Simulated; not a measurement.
# Ti2Sr2S4, PBEsol with spin-orbit coupling: a self-consistent calculation at fixed positions

Program: an electronic-structure code (development build), plane waves with its own PAW datasets. The cell is a known structure type with other elements put in, at an estimated volume. It was generated, and needn't be a real material.

## Input

Lengths are in Å, energies in eV and positions fractional. Keys for the starting density, mixing and convergence are left out.

```yaml
crystal:
  lattice:
    - [1.83438333, 3.17724181, 0.0]
    - [-3.66876667, 6.35448362, 0.0]
    - [-1.83438333, 1.05907689, 7.25503968]
  atoms:
    - { symbol: Ti, position: [0.0, 0.0, 0.0], spin: 1, spin_axis: [-0.24271, 0.14013, 0.95993] }
    - { symbol: Ti, position: [0.0, 0.5, 0.0], spin: 1, spin_axis: [-0.24271, 0.14013, 0.95993] }
    - { symbol: Sr, position: [0.5, 0.0, 0.5] }
    - { symbol: Sr, position: [0.5, 0.5, 0.5] }
    - { symbol: S, position: [0.274, 0.226, 0.822] }
    - { symbol: S, position: [0.274, 0.726, 0.822] }
    - { symbol: S, position: [0.726, 0.274, 0.178] }
    - { symbol: S, position: [0.726, 0.774, 0.178] }
kpoints:
  mp_grid: { grid: [6, 3, 3], shift: [0.0, 0.0, 0.5] }
magnetization:
  noncollinear: true
  spin_orbit: true
scf:
  occupations: { method: fermi_dirac }
hamiltonian:
  pseudopotentials: { kind: paw_fr }
  xc: pbesol
basis:
  ecutwfc: 420
```

## Result

- Free energy: -15485.2104 eV per cell, -1935.6513 eV per atom (its zero depends on the PAW datasets)
- Energy extrapolated to zero smearing: -15485.1188 eV per cell
- Valence electrons: 68
- k-points at the start of the run: 28
- Spin: spinor wavefunctions, with every site's spin moment under 0.01 μB

Electrons near each atom are the smooth valence density's integral over a sphere (radii in Å: Ti 1.40, Sr 1.40, S 1.32). The spheres may overlap, only waves up to 11 Å⁻¹ are summed, and the values aren't ionic charges.

| Atom | Electrons |
|---|---|
| Ti 1 | 10.99 |
| Ti 2 | 10.99 |
| Sr 3 | 8.07 |
| Sr 4 | 8.07 |
| S 5 | 5.43 |
| S 6 | 5.43 |
| S 7 | 5.43 |
| S 8 | 5.43 |

Long-wave Fourier components of the smooth valence density, as its integral over the cell times exp(-iG·r), in electrons:

| h k l | d, Å | Re | Im |
|---|---|---|---|
| 0 0 1 | 7.255 | 14.0 | 0.00 |
| 0 0 2 | 3.627 | 19.1 | 0.00 |
| 0 2 1 | 3.144 | 3.69 | 0.00 |
| 1 0 0 | 3.144 | 3.69 | 0.00 |
| 1 2 0 | 3.144 | 3.69 | 0.00 |
| 0 2 0 | 3.050 | 13.7 | 0.00 |
| 1 0 -1 | 3.050 | 13.7 | 0.00 |
| 1 2 1 | 3.050 | 13.7 | 0.00 |
| 0 2 2 | 2.744 | 29.0 | 0.00 |
| 1 0 1 | 2.744 | 29.0 | 0.00 |
| 1 2 -1 | 2.744 | 29.0 | 0.00 |
| 0 2 -1 | 2.566 | 0.04 | 0.00 |
| 1 0 -2 | 2.566 | 0.05 | 0.00 |
| 1 2 2 | 2.566 | 0.05 | 0.00 |

This state isn't known to be the ground state.
